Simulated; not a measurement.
# Te3CuHf2, PBE: a self-consistent calculation at fixed positions

Program: an electronic-structure code (development build), plane waves with its own PAW datasets. The cell is a known structure type with other elements put in, at an estimated volume. It was generated, and needn't be a real material.

## Input

Lengths are in Å, energies in eV and positions fractional. Keys for the starting density, mixing and convergence are left out.

```yaml
crystal:
  lattice:
    - [4.008094, 0.0, 0.0]
    - [0.0, 4.008094, 0.0]
    - [0.0, 0.0, 8.784262]
  atoms:
    - { symbol: Te, position: [0.5, 0.5, 0.0] }
    - { symbol: Cu, position: [0.0, 0.0, 0.0] }
    - { symbol: Hf, position: [0.0, 0.5, 0.734] }
    - { symbol: Hf, position: [0.5, 0.0, 0.266] }
    - { symbol: Te, position: [0.0, 0.5, 0.382] }
    - { symbol: Te, position: [0.5, 0.0, 0.618] }
kpoints:
  mp_grid: { grid: [5, 5, 2], shift: [0.5, 0.5, 0.5] }
magnetization:
  spin_polarized: false
scf:
  occupations: { method: cold, width: 0.1014 }
  lower_state_search: "off"
hamiltonian:
  pseudopotentials: { kind: paw }
  xc: pbe
basis:
  ecutwfc: 420
```

## Result

- Free energy: -59010.9014 eV per cell, -9835.1502 eV per atom (its zero depends on the PAW datasets)
- Energy extrapolated to zero smearing: -59010.9029 eV per cell
- Valence electrons: 119
- k-points at the start of the run: 6
- Spin: not polarised

Electrons near each atom are the smooth valence density's integral over a sphere (radii in Å: Te 1.40, Cu 1.40, Hf 1.40). The spheres may overlap, only waves up to 11 Å⁻¹ are summed, and the values aren't ionic charges.

| Atom | Electrons |
|---|---|
| Te 1 | 14.10 |
| Cu 2 | 18.39 |
| Hf 3 | 23.79 |
| Hf 4 | 23.79 |
| Te 5 | 14.21 |
| Te 6 | 14.21 |

Long-wave Fourier components of the smooth valence density, as its integral over the cell times exp(-iG·r), in electrons:

| h k l | d, Å | Re | Im |
|---|---|---|---|
| 0 0 1 | 8.784 | 6.38 | 0.00 |
| 0 0 2 | 4.392 | -10.3 | 0.00 |
| 0 1 0 | 4.008 | 4.80 | 0.00 |
| 1 0 0 | 4.008 | 4.80 | 0.00 |
| 0 1 1 | 3.646 | 4.89 | -23.8 |
| 0 1 -1 | 3.646 | 4.89 | 23.8 |
| 1 0 1 | 3.646 | 4.89 | 23.8 |
| 1 0 -1 | 3.646 | 4.89 | -23.8 |
| 0 1 2 | 2.961 | 5.15 | -11.6 |
| 0 1 -2 | 2.961 | 5.15 | 11.6 |
| 1 0 2 | 2.961 | 5.15 | 11.6 |
| 1 0 -2 | 2.961 | 5.15 | -11.6 |
| 0 0 3 | 2.928 | 44.7 | 0.00 |
| 1 1 0 | 2.834 | -28.0 | 0.00 |

This state isn't known to be the ground state.
